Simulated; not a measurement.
# LaBAl2N2, a composed functional: a self-consistent calculation at fixed positions

Program: an electronic-structure code (development build), plane waves with its own PAW datasets. The cell is a known structure type with other elements put in, then strained and with its atoms displaced. It was generated, and needn't be a real material.

## Input

Lengths are in Å, energies in eV and positions fractional. Keys for the starting density, mixing and convergence are left out.

```yaml
crystal:
  lattice:
    - [4.006723, 0.008028, 0.052002]
    - [0.008028, 4.056522, 0.003809]
    - [0.06992, 0.005121, 5.386626]
  atoms:
    - { symbol: La, position: [0.977677, 0.028238, 0.471489] }
    - { symbol: B, position: [0.999608, 0.994089, 0.003825] }
    - { symbol: Al, position: [0.502945, 0.479229, 0.257887] }
    - { symbol: Al, position: [0.50106, 0.504895, 0.739944] }
    - { symbol: "N", position: [0.96836, 0.519761, 0.005095] }
    - { symbol: "N", position: [0.485724, 0.0017, 0.992188] }
kpoints:
  mp_grid: { grid: [5, 5, 4], shift: [0.5, 0.0, 0.5] }
magnetization:
  spin_polarized: false
scf:
  occupations: { method: cold, width: 0.0104 }
  lower_state_search: "off"
hamiltonian:
  pseudopotentials: { kind: paw }
  xc: { exchange: r2scan, correlation: pbe }
basis:
  ecutwfc: 500
```

## Result

- Free energy: -8266.0926 eV per cell, -1377.6821 eV per atom (its zero depends on the PAW datasets)
- Energy extrapolated to zero smearing: -8266.0926 eV per cell
- Valence electrons: 30
- k-points at the start of the run: 50
- Spin: not polarised

Electrons near each atom are the smooth valence density's integral over a sphere (radii in Å: La 1.40, B 1.15, Al 1.40, N 1.02). The spheres may overlap, only waves up to 11 Å⁻¹ are summed, and the values aren't ionic charges.

| Atom | Electrons |
|---|---|
| La 1 | 8.42 |
| B 2 | 2.46 |
| Al 3 | 2.06 |
| Al 4 | 1.96 |
| N 5 | 4.63 |
| N 6 | 4.62 |

Long-wave Fourier components of the smooth valence density, as its integral over the cell times exp(-iG·r), in electrons:

| h k l | d, Å | Re | Im |
|---|---|---|---|
| 0 0 1 | 5.385 | 3.30 | -1.41 |
| 0 1 0 | 4.056 | 5.53 | -0.70 |
| 1 0 0 | 4.006 | 5.41 | 1.33 |
| 1 0 1 | 3.255 | -2.71 | -1.38 |
| 0 1 1 | 3.243 | -2.98 | 0.69 |
| 0 1 -1 | 3.237 | -2.48 | 1.84 |
| 1 0 -1 | 3.175 | -2.85 | 0.90 |
| 1 1 0 | 2.856 | -0.95 | -0.58 |
| 1 -1 0 | 2.845 | -1.00 | -0.37 |
| 0 0 2 | 2.693 | 9.89 | 1.20 |
| 1 1 1 | 2.544 | -7.71 | -0.95 |
| 1 -1 1 | 2.533 | -7.30 | -2.65 |
| 1 1 -1 | 2.503 | -7.64 | 0.27 |
| 1 -1 -1 | 2.498 | -7.42 | -1.45 |

This state isn't known to be the ground state.
